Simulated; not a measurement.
# Ni2F12Pt2, PBE: a self-consistent calculation at fixed positions

Program: an electronic-structure code (development build), plane waves with its own PAW datasets. The cell is disordered. It was generated, and needn't be a real material.

## Input

Lengths are in Å, energies in eV and positions fractional. Keys for the starting density, mixing and convergence are left out.

```yaml
crystal:
  lattice:
    - [6.251827, -1.140805, 0.884016]
    - [1.256134, 5.364626, -0.942626]
    - [0.388374, 0.882536, 6.146673]
  atoms:
    - { symbol: Ni, position: [0.679797, 0.234773, 0.538634] }
    - { symbol: Ni, position: [0.020335, 0.445783, 0.769666] }
    - { symbol: F, position: [0.371211, 0.244614, 0.898606] }
    - { symbol: F, position: [0.771286, 0.822662, 0.356263] }
    - { symbol: F, position: [0.292984, 0.19404, 0.497515] }
    - { symbol: F, position: [0.627304, 0.832439, 0.041816] }
    - { symbol: F, position: [0.968663, 0.083472, 0.225832] }
    - { symbol: F, position: [0.622058, 0.520697, 0.87442] }
    - { symbol: F, position: [0.786268, 0.808926, 0.725453] }
    - { symbol: F, position: [0.703094, 0.510986, 0.213981] }
    - { symbol: F, position: [0.103442, 0.037413, 0.895012] }
    - { symbol: F, position: [0.931712, 0.784112, 0.050737] }
    - { symbol: F, position: [0.326789, 0.932458, 0.05883] }
    - { symbol: F, position: [0.040572, 0.990329, 0.591416] }
    - { symbol: Pt, position: [0.407691, 0.770001, 0.622112] }
    - { symbol: Pt, position: [0.194126, 0.522376, 0.233155] }
kpoints:
  mp_grid: { grid: [3, 3, 3], shift: [0.0, 0.0, 0.0] }
magnetization:
  spin_polarized: false
scf:
  occupations: { method: fermi_dirac }
  lower_state_search: "off"
hamiltonian:
  pseudopotentials: { kind: paw }
  xc: pbe
basis:
  ecutwfc: 420
```

## Result

- Free energy: -46383.3321 eV per cell, -2898.9583 eV per atom (its zero depends on the PAW datasets)
- Energy extrapolated to zero smearing: -46382.6985 eV per cell
- Valence electrons: 156
- k-points at the start of the run: 14
- Spin: not polarised

Electrons near each atom are the smooth valence density's integral over a sphere (radii in Å: Ni 1.38, F 0.96, Pt 1.40). The spheres may overlap, only waves up to 11 Å⁻¹ are summed, and the values aren't ionic charges.

| Atom | Electrons |
|---|---|
| Ni 1 | 16.55 |
| Ni 2 | 16.59 |
| F 3 | 6.47 |
| F 4 | 6.44 |
| F 5 | 6.51 |
| F 6 | 6.39 |
| F 7 | 6.45 |
| F 8 | 6.47 |
| F 9 | 6.46 |
| F 10 | 6.46 |
| F 11 | 6.44 |
| F 12 | 6.44 |
| F 13 | 6.42 |
| F 14 | 6.45 |
| Pt 15 | 16.24 |
| Pt 16 | 16.18 |

Long-wave Fourier components of the smooth valence density, as its integral over the cell times exp(-iG·r), in electrons:

| h k l | d, Å | Re | Im |
|---|---|---|---|
| 1 0 0 | 6.318 | 7.35 | -0.52 |
| 0 0 1 | 6.128 | -4.37 | 13.8 |
| 0 1 0 | 5.587 | -3.16 | 6.44 |
| 1 0 1 | 4.835 | 8.93 | -9.51 |
| 1 1 0 | 4.245 | -6.18 | -4.20 |
| 0 1 -1 | 4.173 | -10.7 | 12.0 |
| 1 -1 0 | 4.128 | 1.95 | 6.14 |
| 0 1 1 | 4.086 | -0.58 | 13.6 |
| 1 0 -1 | 4.063 | 9.17 | -5.74 |
| 1 1 1 | 3.665 | -0.58 | -11.0 |
| 1 -1 1 | 3.647 | 19.7 | -15.8 |
| 1 1 -1 | 3.337 | -31.7 | -0.93 |
| 1 -1 -1 | 3.237 | 10.9 | 1.77 |
| 2 0 0 | 3.159 | -7.51 | -10.0 |

This state isn't known to be the ground state.
